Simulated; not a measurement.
# Lu2Si2Ce, r2SCAN +U: a self-consistent calculation at fixed positions

Program: an electronic-structure code (development build), plane waves with its own PAW datasets. The cell is a known structure type with other elements put in, then strained and with its atoms displaced. It was generated, and needn't be a real material.

## Input

Lengths are in Å, energies in eV and positions fractional. Keys for the starting density, mixing and convergence are left out.

```yaml
crystal:
  lattice:
    - [4.490313, 0.007268, -0.007526]
    - [0.007268, 4.475368, 0.015502]
    - [-0.010209, 0.021028, 6.134453]
  atoms:
    - { symbol: Lu, position: [0.013963, 0.501171, 0.48558] }
    - { symbol: Lu, position: [0.529401, 0.980749, 0.506936] }
    - { symbol: Si, position: [0.50853, 0.516146, 0.239498] }
    - { symbol: Si, position: [0.49245, 0.499241, 0.771329] }
    - { symbol: Ce, position: [0.978526, 0.98803, 0.985508] }
kpoints:
  mp_grid: { grid: [4, 4, 3], shift: [0.5, 0.5, 0.0] }
magnetization:
  spin_polarized: true
scf:
  occupations: { method: fermi_dirac }
hamiltonian:
  pseudopotentials: { kind: paw }
  xc: r2scan
  hubbard: { projectors: atomic, sites: [{ species: Ce, l: f, u_eff: 6.3 }] }
basis:
  ecutwfc: 500
```

## Result

- Free energy: -37357.1013 eV per cell, -7471.4203 eV per atom (its zero depends on the PAW datasets)
- Energy extrapolated to zero smearing: -37357.0310 eV per cell
- Valence electrons: 70
- k-points at the start of the run: 24
- Spin: collinear
- Total spin moment of the cell: about 1.4 μB

Electrons near each atom are the smooth valence density's integral over a sphere (radii in Å: Lu 1.40, Si 1.40, Ce 1.40). The spheres may overlap, only waves up to 11 Å⁻¹ are summed, and the values aren't ionic charges. The spin moments are the program's own, from other spheres that don't overlap.

| Atom | Electrons | Spin moment, μB |
|---|---|---|
| Lu 1 | 23.05 | 0.05 |
| Lu 2 | 23.07 | 0.05 |
| Si 3 | 3.40 | 0.00 |
| Si 4 | 3.34 | 0.00 |
| Ce 5 | 9.19 | 1.06 |

Eigenvalues of the Hubbard occupation matrices (spin up; spin down):

- Ce 5 4f: 0.00 0.00 0.00 0.00 0.01 0.01 1.00; 0.00 0.00 0.00 0.00 0.00 0.01 0.01

Long-wave Fourier components of the smooth valence density, as its integral over the cell times exp(-iG·r), in electrons:

| h k l | d, Å | Re | Im |
|---|---|---|---|
| 0 0 1 | 6.134 | -35.0 | -0.23 |
| 1 0 0 | 4.490 | 2.98 | 3.01 |
| 0 1 0 | 4.475 | 2.62 | 3.48 |
| 1 0 -1 | 3.629 | 5.55 | 0.96 |
| 0 1 1 | 3.627 | 5.73 | 1.11 |
| 1 0 1 | 3.618 | 5.15 | -2.98 |
| 0 1 -1 | 3.604 | 5.56 | -5.08 |
| 1 1 0 | 3.175 | -27.9 | 3.70 |
| 1 -1 0 | 3.165 | -27.0 | 7.18 |
| 0 0 2 | 3.067 | 36.5 | 2.63 |
| 1 1 1 | 2.823 | 36.8 | -0.64 |
| 1 -1 -1 | 2.821 | 36.4 | -7.24 |
| 1 1 -1 | 2.817 | 37.1 | -2.90 |
| 1 -1 1 | 2.804 | 36.0 | -4.91 |

This state isn't known to be the ground state. An open f shell has many self-consistent states, and a run often ends in a higher one.
